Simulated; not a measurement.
# Ag4F16Au4Pt, r2SCAN: a self-consistent calculation at fixed positions

Program: an electronic-structure code (development build), plane waves with its own PAW datasets. The cell is a crystal's, with a point defect. It was generated, and needn't be a real material.

## Input

Lengths are in Å, energies in eV and positions fractional. Keys for the starting density, mixing and convergence are left out.

```yaml
crystal:
  lattice:
    - [-2.980435, 8.9375, 5.577328]
    - [5.958402, 0.010134, -0.017598]
    - [3.000703, 2.982962, -5.572573]
  atoms:
    - { symbol: Ag, position: [0.120792, 0.228321, 0.650956] }
    - { symbol: Ag, position: [0.629789, 0.265469, 0.117486] }
    - { symbol: Ag, position: [0.387332, 0.768682, 0.875482] }
    - { symbol: Ag, position: [0.889695, 0.746569, 0.366667] }
    - { symbol: F, position: [0.261567, 0.055488, 0.491829] }
    - { symbol: F, position: [0.767807, 0.072121, 0.988406] }
    - { symbol: F, position: [0.026645, 0.21155, 0.242791] }
    - { symbol: F, position: [0.533315, 0.174581, 0.785549] }
    - { symbol: F, position: [0.086868, 0.670253, 0.363084] }
    - { symbol: F, position: [0.611864, 0.704713, 0.852529] }
    - { symbol: F, position: [0.346144, 0.577846, 0.601474] }
    - { symbol: F, position: [0.853013, 0.560446, 0.11055] }
    - { symbol: F, position: [0.469111, 0.80733, 0.216448] }
    - { symbol: F, position: [0.986548, 0.821302, 0.723944] }
    - { symbol: F, position: [0.212196, 0.918154, 0.004447] }
    - { symbol: F, position: [0.720999, 0.964541, 0.478505] }
    - { symbol: F, position: [0.132819, 0.44957, 0.895241] }
    - { symbol: F, position: [0.63803, 0.437295, 0.387314] }
    - { symbol: F, position: [0.383396, 0.258202, 0.163035] }
    - { symbol: F, position: [0.89931, 0.304108, 0.686242] }
    - { symbol: Au, position: [0.259082, 0.022472, 0.255346] }
    - { symbol: Au, position: [0.740485, 0.017149, 0.753615] }
    - { symbol: Au, position: [0.003429, 0.494769, 0.98629] }
    - { symbol: Au, position: [0.520856, 0.532757, 0.502516] }
    - { symbol: Pt, position: [0.625822, 0.716354, 0.188201] }
kpoints:
  mp_grid: { grid: [2, 4, 3], shift: [0.0, 0.5, 0.5] }
magnetization:
  spin_polarized: false
scf:
  occupations: { method: fermi_dirac, width: 0.0145 }
  lower_state_search: "off"
hamiltonian:
  pseudopotentials: { kind: paw }
  xc: r2scan
basis:
  ecutwfc: 500
```

## Result

- Free energy: -108533.1001 eV per cell, -4341.3240 eV per atom (its zero depends on the PAW datasets)
- Energy extrapolated to zero smearing: -108533.0965 eV per cell
- Valence electrons: 282
- k-points at the start of the run: 12
- Spin: not polarised

Electrons near each atom are the smooth valence density's integral over a sphere (radii in Å: Ag 1.40, F 0.96, Au 1.40, Pt 1.40). The spheres may overlap, only waves up to 11 Å⁻¹ are summed, and the values aren't ionic charges.

| Atom | Electrons |
|---|---|
| Ag 1 | 17.70 |
| Ag 2 | 17.77 |
| Ag 3 | 17.73 |
| Ag 4 | 17.74 |
| F 5 | 6.85 |
| F 6 | 6.85 |
| F 7 | 6.72 |
| F 8 | 6.66 |
| F 9 | 6.64 |
| F 10 | 6.74 |
| F 11 | 6.63 |
| F 12 | 6.65 |
| F 13 | 6.74 |
| F 14 | 6.67 |
| F 15 | 6.67 |
| F 16 | 6.66 |
| F 17 | 6.81 |
| F 18 | 7.05 |
| F 19 | 6.99 |
| F 20 | 6.66 |
| Au 21 | 19.04 |
| Au 22 | 18.37 |
| Au 23 | 18.26 |
| Au 24 | 18.06 |
| Pt 25 | 17.97 |

Long-wave Fourier components of the smooth valence density, as the integral over the cell of the density times exp(-iG·r), in electrons:

| h k l | d, Å | Re | Im |
|---|---|---|---|
| 1 0 0 | 10.512 | -10.7 | 14.4 |
| 0 0 1 | 6.297 | 11.4 | -11.9 |
| 1 0 -1 | 5.565 | -9.16 | -6.30 |
| 1 -1 -1 | 5.266 | 4.46 | 22.3 |
| 2 0 0 | 5.256 | 5.89 | -24.3 |
| 1 0 1 | 5.253 | 2.98 | 16.5 |
| 0 1 0 | 5.240 | 1.09 | 13.4 |
| 0 1 1 | 5.196 | 13.4 | 4.98 |
| 1 -1 0 | 5.170 | 5.30 | 6.43 |
| 2 -1 -1 | 4.336 | -7.91 | -7.18 |
| 1 1 0 | 4.322 | -10.1 | -20.9 |
| 1 1 1 | 4.221 | -31.4 | 6.89 |
| 2 -1 0 | 4.207 | -29.1 | -4.00 |
| 2 0 -1 | 4.172 | 4.88 | -7.10 |

This state isn't known to be the ground state.
